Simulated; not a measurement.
# CrF6Mg, r2SCAN: a self-consistent calculation at fixed positions

Program: an electronic-structure code (development build), plane waves with its own PAW datasets. The cell is strained, with displaced atoms. It was generated, and needn't be a real material.

## Input

Lengths are in Å, energies in eV and positions fractional. Keys for the starting density, mixing and convergence are left out.

```yaml
crystal:
  lattice:
    - [4.965146, -0.008116, -0.009104]
    - [-2.489602, 4.307547, 0.002754]
    - [-0.003148, -2.870776, 4.258645]
  atoms:
    - { symbol: Cr, position: [0.990127, 0.987556, 0.995202] }
    - { symbol: F, position: [0.230193, 0.900519, 0.760002] }
    - { symbol: F, position: [0.885314, 0.125325, 0.780607] }
    - { symbol: F, position: [0.661727, 0.540656, 0.771574] }
    - { symbol: F, position: [0.748793, 0.094131, 0.245933] }
    - { symbol: F, position: [0.132452, 0.906883, 0.252093] }
    - { symbol: F, position: [0.347104, 0.482463, 0.245094] }
    - { symbol: Mg, position: [0.485952, 0.994918, 0.520563] }
kpoints:
  mp_grid: { grid: [5, 5, 4], shift: [0.5, 0.0, 0.0] }
magnetization:
  spin_polarized: false
scf:
  occupations: { method: fermi_dirac, width: 0.0965 }
  lower_state_search: "off"
hamiltonian:
  pseudopotentials: { kind: paw }
  xc: r2scan
basis:
  ecutwfc: 500
```

## Result

- Free energy: -10173.6092 eV per cell, -1271.7012 eV per atom (its zero depends on the PAW datasets)
- Energy extrapolated to zero smearing: -10173.4403 eV per cell
- Valence electrons: 66
- k-points at the start of the run: 51
- Spin: not polarised

Electrons near each atom are the smooth valence density's integral over a sphere (radii in Å: Cr 1.40, F 0.96, Mg 1.40). The spheres may overlap, only waves up to 11 Å⁻¹ are summed, and the values aren't ionic charges.

| Atom | Electrons |
|---|---|
| Cr 1 | 16.22 |
| F 2 | 6.84 |
| F 3 | 6.81 |
| F 4 | 6.84 |
| F 5 | 6.78 |
| F 6 | 6.80 |
| F 7 | 6.79 |
| Mg 8 | 10.18 |

Long-wave Fourier components of the smooth valence density, as its integral over the cell times exp(-iG·r), in electrons:

| h k l | d, Å | Re | Im |
|---|---|---|---|
| 0 0 1 | 4.257 | 5.61 | 1.06 |
| 1 -1 0 | 4.085 | 6.20 | -0.43 |
| 0 1 -1 | 4.079 | 4.66 | -0.55 |
| 1 0 0 | 4.066 | 5.50 | -0.33 |
| 1 0 -1 | 3.570 | 23.9 | 1.57 |
| 0 1 0 | 3.567 | 24.7 | 1.12 |
| 1 -1 1 | 3.566 | 24.9 | 0.48 |
| 1 -1 -1 | 2.568 | 9.22 | 1.08 |
| 0 1 -2 | 2.565 | 8.12 | 1.03 |
| 1 0 1 | 2.558 | 9.72 | 2.70 |
| 1 -2 1 | 2.488 | 3.06 | -1.94 |
| 2 -1 0 | 2.483 | 1.99 | 0.41 |
| 1 1 -1 | 2.481 | 0.01 | 2.09 |
| 1 0 -2 | 2.199 | 1.11 | -2.49 |

This state isn't known to be the ground state.
